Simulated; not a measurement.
# Re11Mn4, PBE: a self-consistent calculation at fixed positions

Program: an electronic-structure code (development build), plane waves with its own PAW datasets. The cell is a known structure type with other elements put in, then strained and with its atoms displaced. It was generated, and needn't be a real material.

## Input

Lengths are in Å, energies in eV and positions fractional. Keys for the starting density, mixing and convergence are left out.

```yaml
crystal:
  lattice:
    - [5.087405, 0.008552, -0.004638]
    - [-2.292197, 8.556748, 0.003199]
    - [-0.921336, -0.188599, 4.957628]
  atoms:
    - { symbol: Re, position: [0.71558, 0.365933, 0.191213] }
    - { symbol: Re, position: [0.287269, 0.631883, 0.829986] }
    - { symbol: Re, position: [0.011791, 0.004462, 0.003703] }
    - { symbol: Re, position: [0.87438, 0.112928, 0.480895] }
    - { symbol: Re, position: [0.102636, 0.879267, 0.518298] }
    - { symbol: Mn, position: [0.85046, 0.39825, 0.696604] }
    - { symbol: Mn, position: [0.149549, 0.601098, 0.302636] }
    - { symbol: Re, position: [0.17746, 0.323527, 0.053395] }
    - { symbol: Re, position: [0.823616, 0.684386, 0.937003] }
    - { symbol: Re, position: [0.530924, 0.12389, 0.853189] }
    - { symbol: Re, position: [0.465578, 0.871422, 0.15546] }
    - { symbol: Mn, position: [0.380711, 0.12483, 0.346695] }
    - { symbol: Mn, position: [0.610942, 0.86759, 0.663497] }
    - { symbol: Re, position: [0.326206, 0.379237, 0.562071] }
    - { symbol: Re, position: [0.6667, 0.621963, 0.411307] }
kpoints:
  mp_grid: { grid: [4, 2, 4], shift: [0.5, 0.5, 0.5] }
magnetization:
  spin_polarized: false
scf:
  occupations: { method: fermi_dirac }
  lower_state_search: "off"
hamiltonian:
  pseudopotentials: { kind: paw }
  xc: pbe
basis:
  ecutwfc: 420
```

## Result

- Free energy: -135140.5062 eV per cell, -9009.3671 eV per atom (its zero depends on the PAW datasets)
- Energy extrapolated to zero smearing: -135140.2078 eV per cell
- Valence electrons: 225
- k-points at the start of the run: 16
- Spin: not polarised

Electrons near each atom are the smooth valence density's integral over a sphere (radii in Å: Re 1.40, Mn 1.40). The spheres may overlap, only waves up to 11 Å⁻¹ are summed, and the values aren't ionic charges.

| Atom | Electrons |
|---|---|
| Re 1 | 13.92 |
| Re 2 | 13.93 |
| Re 3 | 13.90 |
| Re 4 | 13.77 |
| Re 5 | 13.77 |
| Mn 6 | 15.13 |
| Mn 7 | 15.18 |
| Re 8 | 13.89 |
| Re 9 | 13.89 |
| Re 10 | 13.75 |
| Re 11 | 13.80 |
| Mn 12 | 15.51 |
| Mn 13 | 15.47 |
| Re 14 | 13.91 |
| Re 15 | 13.94 |

Long-wave Fourier components of the smooth valence density, as its integral over the cell times exp(-iG·r), in electrons:

| h k l | d, Å | Re | Im |
|---|---|---|---|
| 0 1 0 | 8.555 | 0.28 | 1.06 |
| 0 0 1 | 4.957 | -9.43 | -2.03 |
| 1 0 0 | 4.830 | -3.87 | -0.60 |
| 1 -1 0 | 4.769 | -7.11 | 0.81 |
| 0 1 -1 | 4.361 | 5.24 | -0.14 |
| 0 2 0 | 4.277 | 3.75 | 0.12 |
| 0 1 1 | 4.221 | -4.92 | 1.82 |
| 1 0 -1 | 3.836 | 17.1 | -2.42 |
| 1 1 0 | 3.804 | -11.9 | -0.10 |
| 1 -1 -1 | 3.757 | 9.36 | 1.09 |
| 1 -2 0 | 3.716 | 15.6 | -2.71 |
| 0 2 -1 | 3.300 | 5.96 | -0.37 |
| 1 1 -1 | 3.290 | -2.70 | -0.06 |
| 1 -1 1 | 3.186 | -16.0 | 0.25 |

This state isn't known to be the ground state.
